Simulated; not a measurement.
# Cd2Nb2, LDA +U: a self-consistent calculation at fixed positions

Program: an electronic-structure code (development build), plane waves with its own PAW datasets. The cell is a known structure type with other elements put in, at an estimated volume. It was generated, and needn't be a real material.

## Input

Lengths are in Å, energies in eV and positions fractional. Keys for the starting density, mixing and convergence are left out.

```yaml
crystal:
  lattice:
    - [4.98426453, 0.0, 0.0]
    - [0.0, 3.21366647, 0.0]
    - [0.0, 0.0, 5.25503323]
  atoms:
    - { symbol: Cd, position: [0.25, 0.0, 0.177] }
    - { symbol: Cd, position: [0.75, 0.0, 0.823] }
    - { symbol: Nb, position: [0.25, 0.5, 0.682], spin: 1, spin_axis: [-0.83179, 0.17374, -0.5272] }
    - { symbol: Nb, position: [0.75, 0.5, 0.318], spin: 1, spin_axis: [-0.60561, -0.1266, 0.78563] }
kpoints:
  mp_grid: { grid: [4, 6, 4], shift: [0.0, 0.5, 0.5] }
magnetization:
  noncollinear: true
  spin_orbit: false
scf:
  occupations: { method: cold, width: 0.0254 }
hamiltonian:
  pseudopotentials: { kind: paw }
  xc: lda
  hubbard:
    projectors: all-electron-ortho-atomic
    sites: [{ species: Nb, l: d, u_eff: 2.67 }]
basis:
  ecutwfc: 420
```

## Result

- Free energy: -25113.0074 eV per cell, -6278.2518 eV per atom (its zero depends on the PAW datasets)
- Energy extrapolated to zero smearing: -25113.0074 eV per cell
- Valence electrons: 66
- k-points at the start of the run: 96
- Spin: spinor wavefunctions
- Total spin moment of the cell: about (0.0, 0.0, 0.0) μB

Electrons near each atom are the smooth valence density's integral over a sphere (radii in Å: Cd 1.40, Nb 1.40). The spheres may overlap, only waves up to 11 Å⁻¹ are summed, and the values aren't ionic charges. The spin moments are the program's own, under a smooth weight round each atom that overlaps its neighbours', so an atom can show some of a neighbour's spin and they needn't add up to the total.

| Atom | Electrons | Spin moment (x, y, z), μB |
|---|---|---|
| Cd 1 | 18.90 | 0.00, 0.00, 0.01 |
| Cd 2 | 18.90 | 0.00, 0.00, -0.01 |
| Nb 3 | 11.09 | -0.16, 0.21, -0.94 |
| Nb 4 | 11.09 | 0.16, -0.21, 0.94 |

Eigenvalues of the Hubbard occupation matrices (spin and orbital together):

- Nb 3 4d: 0.18 0.25 0.26 0.33 0.40 0.41 0.42 0.70 0.77 0.84
- Nb 4 4d: 0.18 0.25 0.26 0.33 0.40 0.41 0.42 0.70 0.77 0.84

Long-wave Fourier components of the smooth valence density, as its integral over the cell times exp(-iG·r), in electrons:

| h k l | d, Å | Re | Im |
|---|---|---|---|
| 0 0 1 | 5.255 | 6.78 | 0.00 |
| 1 0 1 | 3.616 | -12.2 | 0.00 |
| 1 0 -1 | 3.616 | 12.2 | 0.00 |
| 0 1 0 | 3.214 | 13.7 | 0.00 |
| 0 1 1 | 2.742 | 16.2 | 0.00 |
| 0 1 -1 | 2.742 | 16.2 | 0.00 |
| 0 0 2 | 2.627 | -22.3 | 0.00 |
| 2 0 0 | 2.492 | -33.7 | 0.00 |
| 1 1 1 | 2.402 | -29.3 | 0.00 |
| 1 1 -1 | 2.402 | 29.3 | 0.00 |
| 1 -1 1 | 2.402 | -29.3 | 0.00 |
| 1 -1 -1 | 2.402 | 29.3 | 0.00 |
| 1 0 2 | 2.324 | -24.5 | 0.00 |
| 1 0 -2 | 2.324 | 24.5 | 0.00 |

This state isn't known to be the ground state.
